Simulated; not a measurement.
# ErFAg2, a composed functional: a self-consistent calculation at fixed positions

Program: an electronic-structure code (development build), plane waves with its own PAW datasets. The cell is a known structure type with other elements put in, then strained and with its atoms displaced. It was generated, and needn't be a real material.

## Input

Lengths are in Å, energies in eV and positions fractional. Keys for the starting density, mixing and convergence are left out.

```yaml
crystal:
  lattice:
    - [-0.014786, 3.259993, 3.168545]
    - [3.211056, -0.032123, 3.185883]
    - [3.198776, 3.26505, -0.019843]
  atoms:
    - { symbol: Er, position: [0.969993, 0.969526, 0.035868] }
    - { symbol: F, position: [0.441418, 0.490673, 0.480304] }
    - { symbol: Ag, position: [0.285972, 0.283907, 0.179609] }
    - { symbol: Ag, position: [0.753861, 0.757062, 0.737024] }
kpoints:
  mp_grid: { grid: [3, 3, 3], shift: [0, 0, 0] }
magnetization:
  spin_polarized: false
scf:
  occupations: { method: gaussian, width: 0.0206 }
hamiltonian:
  pseudopotentials: { kind: paw }
  xc:
    exchange: pbe
    correlation: pbe
    exx: { coeff: 0.158, omega: 0.252 }
basis:
  ecutwfc: 420
```

## Result

The hybrid ran on the mesh above. Its free energy and density were then corrected to a 5×5×5 mesh, by adding the change that a PBE run showed between the two meshes.

- Free energy: -28075.1592 eV per cell, -7018.7898 eV per atom (its zero depends on the PAW datasets)
- Valence electrons: 67
- k-points at the start of the run: 14
- Spin: not polarised

Electrons near each atom are the smooth valence density's integral over a sphere (radii in Å: Er 1.40, F 0.96, Ag 1.40). The spheres may overlap, only waves up to 11 Å⁻¹ are summed, and the values aren't ionic charges.

| Atom | Electrons |
|---|---|
| Er 1 | 20.28 |
| F 2 | 6.65 |
| Ag 3 | 18.21 |
| Ag 4 | 18.20 |

Long-wave Fourier components of the smooth valence density, as its integral over the cell times exp(-iG·r), in electrons:

| h k l | d, Å | Re | Im |
|---|---|---|---|
| 0 1 0 | 3.748 | 7.75 | 3.10 |
| 0 0 1 | 3.729 | 15.1 | -3.06 |
| 1 0 0 | 3.721 | 7.61 | 1.30 |
| 1 1 1 | 3.699 | 11.2 | -0.60 |
| 1 0 1 | 3.278 | -6.09 | -1.57 |
| 0 1 1 | 3.212 | -5.32 | -3.00 |
| 1 1 0 | 3.187 | -5.79 | 14.5 |
| 1 -1 0 | 2.304 | 36.2 | 1.44 |
| 0 1 -1 | 2.298 | 33.2 | -2.77 |
| 1 1 2 | 2.285 | 34.2 | 7.21 |
| 2 1 1 | 2.272 | 33.2 | 5.31 |
| 1 0 -1 | 2.263 | 32.5 | -1.26 |
| 1 2 1 | 2.261 | 34.0 | 4.22 |
| 1 -1 1 | 1.979 | 8.93 | -3.26 |

This state isn't known to be the ground state.
